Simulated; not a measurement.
# Ca2H2I2, a composed functional: a self-consistent calculation at fixed positions

Program: an electronic-structure code (development build), plane waves with its own PAW datasets. The cell is a known structure type with other elements put in, at an estimated volume, with no exact symmetry. It was generated, and needn't be a real material.

## Input

Lengths are in Å, energies in eV and positions fractional. Keys for the starting density, mixing and convergence are left out.

```yaml
crystal:
  lattice:
    - [4.12473036, 0.08984448, 0.07026868]
    - [0.08984448, 4.01287585, 0.04312381]
    - [0.14408966, 0.08842831, 8.63353542]
  atoms:
    - { symbol: Ca, position: [0.005597, 0.488549, 0.142407] }
    - { symbol: Ca, position: [0.527662, 0.990129, 0.870626] }
    - { symbol: H, position: [0.983687, 0.967111, 3.2e-05] }
    - { symbol: H, position: [0.516006, 0.496807, 0.998668] }
    - { symbol: I, position: [0.006168, 0.506383, 0.678033] }
    - { symbol: I, position: [0.481211, 0.025483, 0.336512] }
kpoints:
  mp_grid: { grid: [5, 5, 2], shift: [0.0, 0.5, 0.0] }
magnetization:
  spin_polarized: false
scf:
  occupations: { method: fermi_dirac }
  lower_state_search: "off"
hamiltonian:
  pseudopotentials: { kind: paw }
  xc: { exchange: { slater: 0.35, rpw86: 0.65 }, correlation: pbesol }
total_charge: 2
basis:
  ecutwfc: 420
```

## Result

- Free energy: -18629.7844 eV per cell, -3104.9641 eV per atom (its zero depends on the PAW datasets)
- Energy extrapolated to zero smearing: -18629.6683 eV per cell
- Valence electrons: 54
- k-points at the start of the run: 26
- Spin: not polarised

Electrons near each atom are the smooth valence density's integral over a sphere (radii in Å: Ca 1.40, H 0.66, I 1.40). The spheres may overlap, only waves up to 11 Å⁻¹ are summed, and the values aren't ionic charges.

| Atom | Electrons |
|---|---|
| Ca 1 | 8.28 |
| Ca 2 | 8.31 |
| H 3 | 0.60 |
| H 4 | 0.60 |
| I 5 | 14.76 |
| I 6 | 14.77 |

Long-wave Fourier components of the smooth valence density, as its integral over the cell times exp(-iG·r), in electrons:

| h k l | d, Å | Re | Im |
|---|---|---|---|
| 0 0 1 | 8.629 | -1.22 | 0.21 |
| 0 0 2 | 4.314 | -13.9 | 1.45 |
| 1 0 0 | 4.120 | 0.17 | -0.80 |
| 0 1 0 | 4.009 | -0.14 | -1.38 |
| 1 0 1 | 3.767 | -1.23 | 12.7 |
| 1 0 -1 | 3.671 | 2.35 | -9.06 |
| 0 1 1 | 3.664 | -3.18 | -9.78 |
| 0 1 -1 | 3.609 | 2.19 | 11.5 |
| 1 0 2 | 3.030 | -2.92 | -26.9 |
| 0 1 2 | 2.966 | 3.42 | 28.1 |
| 1 1 0 | 2.938 | -29.1 | 1.77 |
| 1 0 -2 | 2.932 | -2.00 | 28.0 |
| 0 1 -2 | 2.908 | 1.46 | -26.2 |
| 0 0 3 | 2.876 | 11.5 | -1.49 |

This state isn't known to be the ground state.
